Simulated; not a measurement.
# RuZrSi, PBE: a self-consistent calculation at fixed positions

Program: an electronic-structure code (development build), plane waves with its own PAW datasets. The cell is a known structure type with other elements put in, at an estimated volume. It was generated, and needn't be a real material.

## Input

Lengths are in Å, energies in eV and positions fractional. Keys for the starting density, mixing and convergence are left out.

```yaml
crystal:
  lattice:
    - [0.0, 2.896169, 2.896169]
    - [2.896169, 0.0, 2.896169]
    - [2.896169, 2.896169, 0.0]
  atoms:
    - { symbol: Ru, position: [0.5, 0.5, 0.5] }
    - { symbol: Zr, position: [0.25, 0.25, 0.25] }
    - { symbol: Si, position: [0.0, 0.0, 0.0] }
kpoints:
  mp_grid: { grid: [5, 5, 5], shift: [0.0, 0.0, 0.0] }
magnetization:
  spin_polarized: false
scf:
  occupations: { method: fermi_dirac }
  lower_state_search: "off"
hamiltonian:
  pseudopotentials: { kind: paw }
  xc: pbe
basis:
  ecutwfc: 420
```

## Result

- Free energy: -10696.6330 eV per cell, -3565.5443 eV per atom (its zero depends on the PAW datasets)
- Energy extrapolated to zero smearing: -10696.5830 eV per cell
- Valence electrons: 32
- k-points at the start of the run: 10
- Spin: not polarised

Electrons near each atom are the smooth valence density's integral over a sphere (radii in Å: Ru 1.40, Zr 1.40, Si 1.40). The spheres may overlap, only waves up to 11 Å⁻¹ are summed, and the values aren't ionic charges.

| Atom | Electrons |
|---|---|
| Ru 1 | 15.51 |
| Zr 2 | 10.92 |
| Si 3 | 3.73 |

Long-wave Fourier components of the smooth valence density, as the integral over the cell of the density times exp(-iG·r), in electrons:

| h k l | d, Å | Re | Im |
|---|---|---|---|
| 0 0 1 | 3.344 | -9.19 | -6.72 |
| 0 1 0 | 3.344 | -9.19 | -6.72 |
| 1 0 0 | 3.344 | -9.19 | -6.72 |
| 1 1 1 | 3.344 | -9.19 | 6.72 |
| 0 1 1 | 2.896 | 4.57 | 0.00 |
| 1 0 1 | 2.896 | 4.57 | 0.00 |
| 1 1 0 | 2.896 | 4.57 | 0.00 |
| 1 2 1 | 2.048 | 9.43 | 0.00 |
| 2 1 1 | 2.048 | 9.43 | 0.00 |
| 0 1 -1 | 2.048 | 9.43 | 0.00 |
| 1 0 -1 | 2.048 | 9.43 | 0.00 |
| 1 1 2 | 2.048 | 9.43 | 0.00 |
| 1 -1 0 | 2.048 | 9.43 | 0.00 |
| 0 1 2 | 1.746 | -4.59 | 2.24 |

This state isn't known to be the ground state.
